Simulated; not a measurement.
# Ru2F6, r2SCAN: a self-consistent calculation at fixed positions

Program: an electronic-structure code (development build), plane waves with its own PAW datasets. The cell is a known structure type with other elements put in, at an estimated volume. It was generated, and needn't be a real material.

## Input

Lengths are in Å, energies in eV and positions fractional. Keys for the starting density, mixing and convergence are left out.

```yaml
crystal:
  lattice:
    - [0.0, 3.958387, 3.958387]
    - [3.958387, 0.0, 3.958387]
    - [3.958387, 3.958387, 0.0]
  atoms:
    - { symbol: Ru, position: [0.0, 0.0, 0.0], spin: 5.0 }
    - { symbol: Ru, position: [0.5, 0.5, 0.5], spin: -5.0 }
    - { symbol: F, position: [0.75, 0.25, 0.25] }
    - { symbol: F, position: [0.25, 0.75, 0.75] }
    - { symbol: F, position: [0.25, 0.75, 0.25] }
    - { symbol: F, position: [0.75, 0.25, 0.75] }
    - { symbol: F, position: [0.25, 0.25, 0.75] }
    - { symbol: F, position: [0.75, 0.75, 0.25] }
kpoints:
  mp_grid: { grid: [4, 4, 4], shift: [0.0, 0.0, 0.0] }
magnetization:
  spin_polarized: true
scf:
  occupations: { method: fermi_dirac }
  lower_state_search: "off"
hamiltonian:
  pseudopotentials: { kind: paw }
  xc: r2scan
basis:
  ecutwfc: 500
```

## Result

- Free energy: -16636.3782 eV per cell, -2079.5473 eV per atom (its zero depends on the PAW datasets)
- Energy extrapolated to zero smearing: -16636.2990 eV per cell
- Valence electrons: 74
- k-points at the start of the run: 8
- Spin: collinear
- Total spin moment of the cell: about -2.2 μB

Electrons near each atom are the smooth valence density's integral over a sphere (radii in Å: Ru 1.40, F 0.96). The spheres may overlap, only waves up to 11 Å⁻¹ are summed, and the values aren't ionic charges. The spin moments are the program's own, from other spheres that don't overlap.

| Atom | Electrons | Spin moment, μB |
|---|---|---|
| Ru 1 | 15.36 | -0.68 |
| Ru 2 | 15.36 | -0.68 |
| F 3 | 6.77 | -0.06 |
| F 4 | 6.77 | -0.06 |
| F 5 | 6.77 | -0.06 |
| F 6 | 6.77 | -0.06 |
| F 7 | 6.77 | -0.06 |
| F 8 | 6.77 | -0.06 |

Long-wave Fourier components of the smooth valence density, as its integral over the cell times exp(-iG·r), in electrons:

| h k l | d, Å | Re | Im |
|---|---|---|---|
| 0 1 1 | 3.958 | 35.0 | 0.00 |
| 1 0 1 | 3.958 | 35.0 | 0.00 |
| 1 1 0 | 3.958 | 35.0 | 0.00 |
| 1 2 1 | 2.799 | 7.23 | 0.00 |
| 2 1 1 | 2.799 | 7.23 | 0.00 |
| 0 1 -1 | 2.799 | 7.23 | 0.00 |
| 1 0 -1 | 2.799 | 7.23 | 0.00 |
| 1 1 2 | 2.799 | 7.23 | 0.00 |
| 1 -1 0 | 2.799 | 7.23 | 0.00 |
| 0 2 0 | 2.285 | -12.9 | 0.00 |
| 2 0 0 | 2.285 | -12.9 | 0.00 |
| 2 2 2 | 2.285 | -12.9 | 0.00 |
| 0 0 2 | 2.285 | -12.9 | 0.00 |
| 0 2 2 | 1.979 | 35.0 | 0.00 |

This state isn't known to be the ground state.
